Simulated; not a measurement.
# Pb2Cu2F8, a composed functional: a self-consistent calculation at fixed positions

Program: an electronic-structure code (development build), plane waves with its own PAW datasets. The cell is a known structure type with other elements put in, then strained and with its atoms displaced. It was generated, and needn't be a real material.

## Input

Lengths are in Å, energies in eV and positions fractional. Keys for the starting density, mixing and convergence are left out.

```yaml
crystal:
  lattice:
    - [0.110985, 5.621167, -0.105745]
    - [5.424827, 0.110985, -0.024772]
    - [2.791896, 2.968487, -5.384935]
  atoms:
    - { symbol: Pb, position: [0.271406, 0.224661, 0.513501] }
    - { symbol: Pb, position: [0.758771, 0.758544, 0.480392] }
    - { symbol: Cu, position: [0.47379, 0.978406, 0.005562] }
    - { symbol: Cu, position: [0.029004, 0.509621, 0.949244] }
    - { symbol: F, position: [0.820575, 0.346001, 0.72658] }
    - { symbol: F, position: [0.303309, 0.450703, 0.763197] }
    - { symbol: F, position: [0.470318, 0.949767, 0.725007] }
    - { symbol: F, position: [0.992339, 0.849371, 0.716119] }
    - { symbol: F, position: [0.697915, 0.540746, 0.23954] }
    - { symbol: F, position: [0.188221, 0.714542, 0.241535] }
    - { symbol: F, position: [0.047423, 0.200424, 0.196492] }
    - { symbol: F, position: [0.546022, 0.075363, 0.234618] }
kpoints:
  mp_grid: { grid: [4, 4, 4], shift: [0.5, 0.5, 0.5] }
magnetization:
  spin_polarized: false
scf:
  occupations: { method: fermi_dirac, width: 0.0297 }
  lower_state_search: "off"
hamiltonian:
  pseudopotentials: { kind: paw }
  xc: { exchange: rpbe, correlation: lda }
basis:
  ecutwfc: 420
```

## Result

- Free energy: -43918.0494 eV per cell, -3659.8375 eV per atom (its zero depends on the PAW datasets)
- Energy extrapolated to zero smearing: -43918.0357 eV per cell
- Valence electrons: 122
- k-points at the start of the run: 32
- Spin: not polarised

Electrons near each atom are the smooth valence density's integral over a sphere (radii in Å: Pb 1.40, Cu 1.40, F 0.96). The spheres may overlap, only waves up to 11 Å⁻¹ are summed, and the values aren't ionic charges.

| Atom | Electrons |
|---|---|
| Pb 1 | 12.00 |
| Pb 2 | 11.90 |
| Cu 3 | 18.86 |
| Cu 4 | 19.92 |
| F 5 | 6.73 |
| F 6 | 6.91 |
| F 7 | 6.78 |
| F 8 | 6.78 |
| F 9 | 6.73 |
| F 10 | 6.82 |
| F 11 | 6.75 |
| F 12 | 6.75 |

Long-wave Fourier components of the smooth valence density, as its integral over the cell times exp(-iG·r), in electrons:

| h k l | d, Å | Re | Im |
|---|---|---|---|
| 0 0 1 | 5.317 | 12.2 | 4.32 |
| 1 0 1 | 5.044 | 4.80 | -1.06 |
| 1 0 0 | 4.889 | 0.18 | -6.71 |
| 0 1 1 | 4.846 | -1.18 | -5.20 |
| 0 1 0 | 4.814 | 2.20 | 2.11 |
| 1 1 1 | 3.980 | -20.1 | -6.96 |
| 1 -1 0 | 3.825 | -23.3 | -3.41 |
| 1 1 2 | 3.237 | -50.7 | -9.03 |
| 1 1 0 | 3.138 | -41.8 | -1.56 |
| 1 -1 1 | 3.135 | -44.8 | 2.12 |
| 1 -1 -1 | 3.075 | -39.0 | 9.45 |
| 1 0 2 | 3.050 | -3.25 | 2.02 |
| 0 1 2 | 2.978 | -0.20 | -11.0 |
| 0 1 -1 | 2.956 | -2.45 | 5.39 |

This state isn't known to be the ground state.
